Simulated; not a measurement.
# VMnI6, r2SCAN: a self-consistent calculation at fixed positions

Program: an electronic-structure code (development build), plane waves with its own PAW datasets. The cell is a known structure type with other elements put in, at an estimated volume. It was generated, and needn't be a real material.

## Input

Lengths are in Å, energies in eV and positions fractional. Keys for the starting density, mixing and convergence are left out.

```yaml
crystal:
  lattice:
    - [3.831983, 6.637179, 0.0]
    - [-3.831983, 6.637179, 0.0]
    - [0.0, -4.424786, 6.675159]
  atoms:
    - { symbol: V, position: [0.0, 0.0, 0.0] }
    - { symbol: Mn, position: [0.5, 0.5, 0.5] }
    - { symbol: I, position: [0.421, 0.809, 0.249] }
    - { symbol: I, position: [0.019, 0.421, 0.249] }
    - { symbol: I, position: [0.809, 0.019, 0.249] }
    - { symbol: I, position: [0.579, 0.191, 0.751] }
    - { symbol: I, position: [0.981, 0.579, 0.751] }
    - { symbol: I, position: [0.191, 0.981, 0.751] }
kpoints:
  mp_grid: { grid: [3, 3, 3], shift: [0.0, 0.0, 0.0] }
magnetization:
  spin_polarized: false
scf:
  occupations: { method: fermi_dirac }
  lower_state_search: "off"
hamiltonian:
  pseudopotentials: { kind: paw }
  xc: r2scan
basis:
  ecutwfc: 500
```

## Result

- Free energy: -51985.6865 eV per cell, -6498.2108 eV per atom (its zero depends on the PAW datasets)
- Energy extrapolated to zero smearing: -51985.4786 eV per cell
- Valence electrons: 130
- k-points at the start of the run: 6
- Spin: not polarised

Electrons near each atom are the smooth valence density's integral over a sphere (radii in Å: V 1.40, Mn 1.40, I 1.40). The spheres may overlap, only waves up to 11 Å⁻¹ are summed, and the values aren't ionic charges.

| Atom | Electrons |
|---|---|
| V 1 | 11.52 |
| Mn 2 | 13.51 |
| I 3 | 15.00 |
| I 4 | 15.00 |
| I 5 | 15.00 |
| I 6 | 15.00 |
| I 7 | 15.00 |
| I 8 | 15.00 |

Long-wave Fourier components of the smooth valence density, as its integral over the cell times exp(-iG·r), in electrons:

| h k l | d, Å | Re | Im |
|---|---|---|---|
| 0 0 1 | 6.675 | -1.41 | 0.00 |
| 1 1 -1 | 6.300 | 12.1 | 0.00 |
| 0 1 0 | 6.300 | 12.1 | 0.00 |
| 1 0 0 | 6.300 | 12.1 | 0.00 |
| 0 1 -1 | 5.532 | 14.4 | 0.00 |
| 1 1 0 | 5.532 | 14.4 | 0.00 |
| 1 0 -1 | 5.532 | 14.4 | 0.00 |
| 0 1 1 | 3.997 | 29.7 | 0.00 |
| 1 0 1 | 3.997 | 29.7 | 0.00 |
| 1 1 -2 | 3.997 | 29.7 | 0.00 |
| 1 2 -1 | 3.832 | -11.1 | 0.00 |
| 1 -1 0 | 3.832 | -11.1 | 0.00 |
| 2 1 -1 | 3.832 | -11.1 | 0.00 |
| 1 1 1 | 3.429 | -13.0 | 0.00 |

This state isn't known to be the ground state.
